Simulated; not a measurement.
# Cl8Be4B4, r2SCAN: a self-consistent calculation at fixed positions

Program: an electronic-structure code (development build), plane waves with its own PAW datasets. The cell is a known structure type with other elements put in, then strained and with its atoms displaced. It was generated, and needn't be a real material.

## Input

Lengths are in Å, energies in eV and positions fractional. Keys for the starting density, mixing and convergence are left out.

```yaml
crystal:
  lattice:
    - [5.741817, -0.007161, 0.23826]
    - [-0.008269, 6.857916, 0.220326]
    - [0.223754, 0.17919, 5.086161]
  atoms:
    - { symbol: Cl, position: [0.089558, 0.121866, 0.386304] }
    - { symbol: Cl, position: [0.923762, 0.868152, 0.885064] }
    - { symbol: Cl, position: [0.423634, 0.620277, 0.875518] }
    - { symbol: Cl, position: [0.580119, 0.371773, 0.38103] }
    - { symbol: Be, position: [0.079159, 0.627197, 0.998922] }
    - { symbol: Be, position: [0.92035, 0.367038, 0.496938] }
    - { symbol: Be, position: [0.416208, 0.108158, 0.502815] }
    - { symbol: Be, position: [0.587061, 0.878733, 0.989469] }
    - { symbol: Cl, position: [0.085438, 0.619662, 0.379099] }
    - { symbol: Cl, position: [0.921968, 0.372291, 0.875429] }
    - { symbol: Cl, position: [0.412553, 0.134589, 0.866875] }
    - { symbol: Cl, position: [0.583528, 0.878271, 0.369041] }
    - { symbol: B, position: [0.085922, 0.128953, 0.994682] }
    - { symbol: B, position: [0.920226, 0.88008, 0.502861] }
    - { symbol: B, position: [0.404282, 0.631682, 0.500184] }
    - { symbol: B, position: [0.590827, 0.374212, 0.991728] }
kpoints:
  mp_grid: { grid: [3, 3, 4], shift: [0.0, 0.5, 0.0] }
magnetization:
  spin_polarized: false
scf:
  occupations: { method: fermi_dirac, width: 0.0172 }
  lower_state_search: "off"
hamiltonian:
  pseudopotentials: { kind: paw }
  xc: r2scan
total_charge: -1
basis:
  ecutwfc: 500
```

## Result

- Free energy: -9633.5795 eV per cell, -602.0987 eV per atom (its zero depends on the PAW datasets)
- Energy extrapolated to zero smearing: -9633.5746 eV per cell
- Valence electrons: 77
- k-points at the start of the run: 19
- Spin: not polarised

Electrons near each atom are the smooth valence density's integral over a sphere (radii in Å: Cl 1.28, Be 1.31, B 1.15). The spheres may overlap, only waves up to 11 Å⁻¹ are summed, and the values aren't ionic charges.

| Atom | Electrons |
|---|---|
| Cl 1 | 6.65 |
| Cl 2 | 6.65 |
| Cl 3 | 6.62 |
| Cl 4 | 6.55 |
| Be 5 | 2.84 |
| Be 6 | 2.80 |
| Be 7 | 3.00 |
| Be 8 | 2.71 |
| Cl 9 | 6.64 |
| Cl 10 | 6.67 |
| Cl 11 | 6.68 |
| Cl 12 | 6.64 |
| B 13 | 3.01 |
| B 14 | 2.98 |
| B 15 | 3.00 |
| B 16 | 3.02 |

Long-wave Fourier components of the smooth valence density, as its integral over the cell times exp(-iG·r), in electrons:

| h k l | d, Å | Re | Im |
|---|---|---|---|
| 0 1 0 | 6.846 | -0.06 | -0.45 |
| 1 0 0 | 5.726 | 0.17 | -0.75 |
| 0 0 1 | 5.064 | -0.32 | 0.61 |
| 1 -1 0 | 4.407 | 2.60 | -0.37 |
| 1 1 0 | 4.377 | 2.15 | 0.31 |
| 0 1 1 | 4.209 | 0.27 | -2.66 |
| 1 0 1 | 3.965 | 0.55 | 0.75 |
| 0 1 -1 | 3.946 | -1.15 | -2.01 |
| 1 0 -1 | 3.642 | -0.05 | 0.53 |
| 1 1 1 | 3.505 | 0.38 | -0.97 |
| 0 2 0 | 3.423 | -0.33 | 0.05 |
| 1 -1 1 | 3.362 | 1.31 | -0.78 |
| 1 -1 -1 | 3.288 | 0.03 | -1.88 |
| 1 1 -1 | 3.147 | -0.37 | -1.37 |

This state isn't known to be the ground state.
